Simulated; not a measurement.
# BrRu3N, BLYP: a self-consistent calculation at fixed positions

Program: an electronic-structure code (development build), plane waves with its own PAW datasets. The cell is a known structure type with other elements put in, at an estimated volume. It was generated, and needn't be a real material.

## Input

Lengths are in Å, energies in eV and positions fractional. Keys for the starting density, mixing and convergence are left out.

```yaml
crystal:
  lattice:
    - [4.227174, 0.0, 0.0]
    - [0.0, 4.227174, 0.0]
    - [0.0, 0.0, 4.227174]
  atoms:
    - { symbol: Br, position: [0.0, 0.0, 0.0] }
    - { symbol: Ru, position: [0.0, 0.5, 0.5] }
    - { symbol: Ru, position: [0.5, 0.0, 0.5] }
    - { symbol: Ru, position: [0.5, 0.5, 0.0] }
    - { symbol: "N", position: [0.5, 0.5, 0.5] }
kpoints:
  mp_grid: { grid: [4, 4, 4], shift: [0.5, 0.5, 0.5] }
magnetization:
  spin_polarized: false
scf:
  occupations: { method: fermi_dirac }
  lower_state_search: "off"
hamiltonian:
  pseudopotentials: { kind: paw }
  xc: blyp
basis:
  ecutwfc: 420
```

## Result

- Free energy: -20853.1368 eV per cell, -4170.6274 eV per atom (its zero depends on the PAW datasets)
- Energy extrapolated to zero smearing: -20853.0061 eV per cell
- Valence electrons: 60
- k-points at the start of the run: 4
- Spin: not polarised

Electrons near each atom are the smooth valence density's integral over a sphere (radii in Å: Br 1.40, Ru 1.40, N 1.02). The spheres may overlap, only waves up to 11 Å⁻¹ are summed, and the values aren't ionic charges.

| Atom | Electrons |
|---|---|
| Br 1 | 6.05 |
| Ru 2 | 15.06 |
| Ru 3 | 15.06 |
| Ru 4 | 15.06 |
| N 5 | 5.03 |

Long-wave Fourier components of the smooth valence density, as its integral over the cell times exp(-iG·r), in electrons:

| h k l | d, Å | Re | Im |
|---|---|---|---|
| 0 0 1 | 4.227 | -11.8 | 0.00 |
| 0 1 0 | 4.227 | -11.8 | 0.00 |
| 1 0 0 | 4.227 | -11.8 | 0.00 |
| 0 1 1 | 2.989 | -3.59 | 0.00 |
| 0 1 -1 | 2.989 | -3.59 | 0.00 |
| 1 0 1 | 2.989 | -3.59 | 0.00 |
| 1 0 -1 | 2.989 | -3.59 | 0.00 |
| 1 1 0 | 2.989 | -3.59 | 0.00 |
| 1 -1 0 | 2.989 | -3.59 | 0.00 |
| 1 1 1 | 2.441 | 22.2 | 0.00 |
| 1 1 -1 | 2.441 | 22.2 | 0.00 |
| 1 -1 1 | 2.441 | 22.2 | 0.00 |
| 1 -1 -1 | 2.441 | 22.2 | 0.00 |
| 0 0 2 | 2.114 | 22.3 | 0.00 |

This state isn't known to be the ground state.
